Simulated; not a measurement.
# PaNa3F8, r2SCAN: a self-consistent calculation at fixed positions

Program: an electronic-structure code (development build), plane waves with its own PAW datasets. The cell matches entry 4337364 of the Crystallography Open Database, at 1.042 times its volume per atom.

## Input

Lengths are in Å, energies in eV and positions fractional. Keys for the starting density, mixing and convergence are left out.

```yaml
crystal:
  lattice:
    - [0.0, 5.516396, 0.0]
    - [5.516396, 0.0, 0.0]
    - [2.758198, 2.758198, -5.498756]
  atoms:
    - { symbol: Pa, position: [0.0, 0.0, 0.0] }
    - { symbol: Na, position: [0.25, 0.75, 0.5] }
    - { symbol: Na, position: [0.75, 0.25, 0.5] }
    - { symbol: Na, position: [0.5, 0.5, 0.0] }
    - { symbol: F, position: [0.35021, 0.35021, 0.76618] }
    - { symbol: F, position: [0.35021, 0.88361, 0.76618] }
    - { symbol: F, position: [0.88361, 0.88361, 0.76618] }
    - { symbol: F, position: [0.88361, 0.35021, 0.76618] }
    - { symbol: F, position: [0.64979, 0.11639, 0.23382] }
    - { symbol: F, position: [0.64979, 0.64979, 0.23382] }
    - { symbol: F, position: [0.11639, 0.64979, 0.23382] }
    - { symbol: F, position: [0.11639, 0.11639, 0.23382] }
kpoints:
  mp_grid: { grid: [4, 4, 4], shift: [0.0, 0.0, 0.5] }
magnetization:
  spin_polarized: false
scf:
  occupations: { method: fermi_dirac }
  lower_state_search: "off"
hamiltonian:
  pseudopotentials: { kind: paw }
  xc: r2scan
basis:
  ecutwfc: 500
```

## Result

- Free energy: -24621.5119 eV per cell, -2051.7927 eV per atom (its zero depends on the PAW datasets)
- Energy extrapolated to zero smearing: -24621.5119 eV per cell
- Valence electrons: 96
- k-points at the start of the run: 11
- Spin: not polarised

Electrons near each atom are the smooth valence density's integral over a sphere (radii in Å: Pa 1.40, Na 1.40, F 0.96). The spheres may overlap, only waves up to 11 Å⁻¹ are summed, and the values aren't ionic charges.

| Atom | Electrons |
|---|---|
| Pa 1 | 9.65 |
| Na 2 | 8.27 |
| Na 3 | 8.27 |
| Na 4 | 8.27 |
| F 5 | 6.75 |
| F 6 | 6.75 |
| F 7 | 6.75 |
| F 8 | 6.75 |
| F 9 | 6.75 |
| F 10 | 6.75 |
| F 11 | 6.75 |
| F 12 | 6.75 |

Long-wave Fourier components of the smooth valence density, as its integral over the cell times exp(-iG·r), in electrons:

| h k l | d, Å | Re | Im |
|---|---|---|---|
| 0 0 1 | 5.499 | 6.34 | 0.00 |
| 0 1 0 | 4.931 | 4.52 | 0.00 |
| 0 1 1 | 4.931 | 4.52 | 0.00 |
| 1 0 0 | 4.931 | 4.52 | 0.00 |
| 1 0 1 | 4.931 | 4.52 | 0.00 |
| 1 1 1 | 3.901 | -0.18 | 0.00 |
| 1 -1 0 | 3.901 | -0.18 | 0.00 |
| 1 1 0 | 3.182 | 25.6 | 0.00 |
| 1 -1 1 | 3.182 | 25.6 | 0.00 |
| 1 -1 -1 | 3.182 | 25.6 | 0.00 |
| 1 1 2 | 3.182 | 25.6 | 0.00 |
| 0 1 2 | 3.053 | -4.78 | 0.00 |
| 0 1 -1 | 3.053 | -4.78 | 0.00 |
| 1 0 2 | 3.053 | -4.78 | 0.00 |

This state isn't known to be the ground state.
